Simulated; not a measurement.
# Rb2As8Au2, r2SCAN: a self-consistent calculation at fixed positions

Program: an electronic-structure code (development build), plane waves with its own PAW datasets. The cell is a known structure type with other elements put in, at an estimated volume. It was generated, and needn't be a real material.

## Input

Lengths are in Å, energies in eV and positions fractional. Keys for the starting density, mixing and convergence are left out.

```yaml
crystal:
  lattice:
    - [0.0, 6.979442, 0.0]
    - [6.979442, 0.0, 0.0]
    - [3.489721, 3.489721, -6.691455]
  atoms:
    - { symbol: Rb, position: [0.25, 0.25, 0.5] }
    - { symbol: Rb, position: [0.75, 0.75, 0.5] }
    - { symbol: As, position: [0.781, 0.281, 0.762] }
    - { symbol: As, position: [0.281, 0.457, 0.762] }
    - { symbol: As, position: [0.457, 0.957, 0.762] }
    - { symbol: As, position: [0.957, 0.781, 0.762] }
    - { symbol: As, position: [0.719, 0.543, 0.238] }
    - { symbol: As, position: [0.219, 0.719, 0.238] }
    - { symbol: As, position: [0.043, 0.219, 0.238] }
    - { symbol: As, position: [0.543, 0.043, 0.238] }
    - { symbol: Au, position: [0.5, 0.0, 0.0] }
    - { symbol: Au, position: [0.0, 0.5, 0.0] }
kpoints:
  mp_grid: { grid: [3, 3, 3], shift: [0.0, 0.0, 0.5] }
magnetization:
  spin_polarized: false
scf:
  occupations: { method: cold, width: 0.0318 }
  lower_state_search: "off"
hamiltonian:
  pseudopotentials: { kind: paw }
  xc: r2scan
basis:
  ecutwfc: 500
```

## Result

- Free energy: -71788.2726 eV per cell, -5982.3560 eV per atom (its zero depends on the PAW datasets)
- Energy extrapolated to zero smearing: -71788.2718 eV per cell
- Valence electrons: 176
- k-points at the start of the run: 6
- Spin: not polarised

Electrons near each atom are the smooth valence density's integral over a sphere (radii in Å: Rb 1.40, As 1.40, Au 1.40). The spheres may overlap, only waves up to 11 Å⁻¹ are summed, and the values aren't ionic charges.

| Atom | Electrons |
|---|---|
| Rb 1 | 7.60 |
| Rb 2 | 7.60 |
| As 3 | 14.00 |
| As 4 | 14.00 |
| As 5 | 14.00 |
| As 6 | 14.00 |
| As 7 | 14.00 |
| As 8 | 14.00 |
| As 9 | 14.00 |
| As 10 | 14.00 |
| Au 11 | 18.60 |
| Au 12 | 18.60 |

Long-wave Fourier components of the smooth valence density, as its integral over the cell times exp(-iG·r), in electrons:

| h k l | d, Å | Re | Im |
|---|---|---|---|
| 0 0 1 | 6.691 | 27.3 | 0.00 |
| 1 1 1 | 4.935 | -46.1 | 0.00 |
| 1 -1 0 | 4.935 | -46.1 | 0.00 |
| 1 1 0 | 3.972 | -41.4 | 0.00 |
| 1 1 2 | 3.972 | -41.4 | 0.00 |
| 1 -1 1 | 3.972 | -41.4 | 0.00 |
| 1 -1 -1 | 3.972 | -41.4 | 0.00 |
| 0 2 1 | 3.490 | -3.01 | 0.00 |
| 2 0 1 | 3.490 | -3.01 | 0.00 |
| 0 0 2 | 3.346 | -49.6 | 0.00 |
| 0 2 0 | 3.094 | 12.7 | 0.00 |
| 0 2 2 | 3.094 | 12.7 | 0.00 |
| 2 0 0 | 3.094 | 12.7 | 0.00 |
| 2 0 2 | 3.094 | 12.7 | 0.00 |

This state isn't known to be the ground state.
